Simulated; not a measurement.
# Ba2H2Cl2, Hartree-Fock: a self-consistent calculation at fixed positions

Program: an electronic-structure code (development build), plane waves with its own PAW datasets. The cell matches entry 9009159 of the Crystallography Open Database, at 1.036 times its volume per atom.

## Input

Lengths are in Å, energies in eV and positions fractional. Keys for the starting density, mixing and convergence are left out.

```yaml
crystal:
  lattice:
    - [4.460895, 0.0, 0.0]
    - [0.0, 4.460895, 0.0]
    - [0.0, 0.0, 7.288422]
  atoms:
    - { symbol: Ba, position: [0.0, 0.5, 0.215] }
    - { symbol: Ba, position: [0.5, 0.0, 0.785] }
    - { symbol: H, position: [0.0, 0.0, 0.0] }
    - { symbol: H, position: [0.5, 0.5, 0.0] }
    - { symbol: Cl, position: [0.0, 0.5, 0.65] }
    - { symbol: Cl, position: [0.5, 0.0, 0.35] }
kpoints:
  mp_grid: { grid: [2, 2, 2], shift: [0, 0, 0] }
magnetization:
  spin_polarized: false
scf:
  occupations: { method: fermi_dirac }
hamiltonian:
  pseudopotentials: { kind: paw }
  xc: hf
basis:
  ecutwfc: 420
```

## Result

The hybrid ran on the mesh above. Its free energy and density were then corrected to a 4×4×3 mesh, by adding the change that a PBE run showed between the two meshes.

- Free energy: -13936.4210 eV per cell, -2322.7368 eV per atom (its zero depends on the PAW datasets)
- Valence electrons: 36
- k-points at the start of the run: 6
- Spin: not polarised

Electrons near each atom are the smooth valence density's integral over a sphere (radii in Å: Ba 1.40, H 0.66, Cl 1.28). The spheres may overlap, only waves up to 11 Å⁻¹ are summed, and the values aren't ionic charges.

| Atom | Electrons |
|---|---|
| Ba 1 | 7.27 |
| Ba 2 | 7.27 |
| H 3 | 0.67 |
| H 4 | 0.67 |
| Cl 5 | 6.30 |
| Cl 6 | 6.30 |

Long-wave Fourier components of the smooth valence density, as its integral over the cell times exp(-iG·r), in electrons:

| h k l | d, Å | Re | Im |
|---|---|---|---|
| 0 0 1 | 7.288 | -1.79 | 0.00 |
| 0 1 1 | 3.805 | 0.00 | 1.86 |
| 0 1 -1 | 3.805 | 0.00 | -1.86 |
| 1 0 1 | 3.805 | 0.00 | -1.86 |
| 1 0 -1 | 3.805 | 0.00 | 1.86 |
| 0 0 2 | 3.644 | -9.02 | 0.00 |
| 1 1 0 | 3.154 | -13.3 | 0.00 |
| 1 -1 0 | 3.154 | -13.3 | 0.00 |
| 1 1 1 | 2.895 | 4.37 | 0.00 |
| 1 1 -1 | 2.895 | 4.37 | 0.00 |
| 1 -1 1 | 2.895 | 4.37 | 0.00 |
| 1 -1 -1 | 2.895 | 4.37 | 0.00 |
| 0 1 2 | 2.822 | 0.00 | 8.72 |
| 0 1 -2 | 2.822 | 0.00 | -8.72 |

This state isn't known to be the ground state.
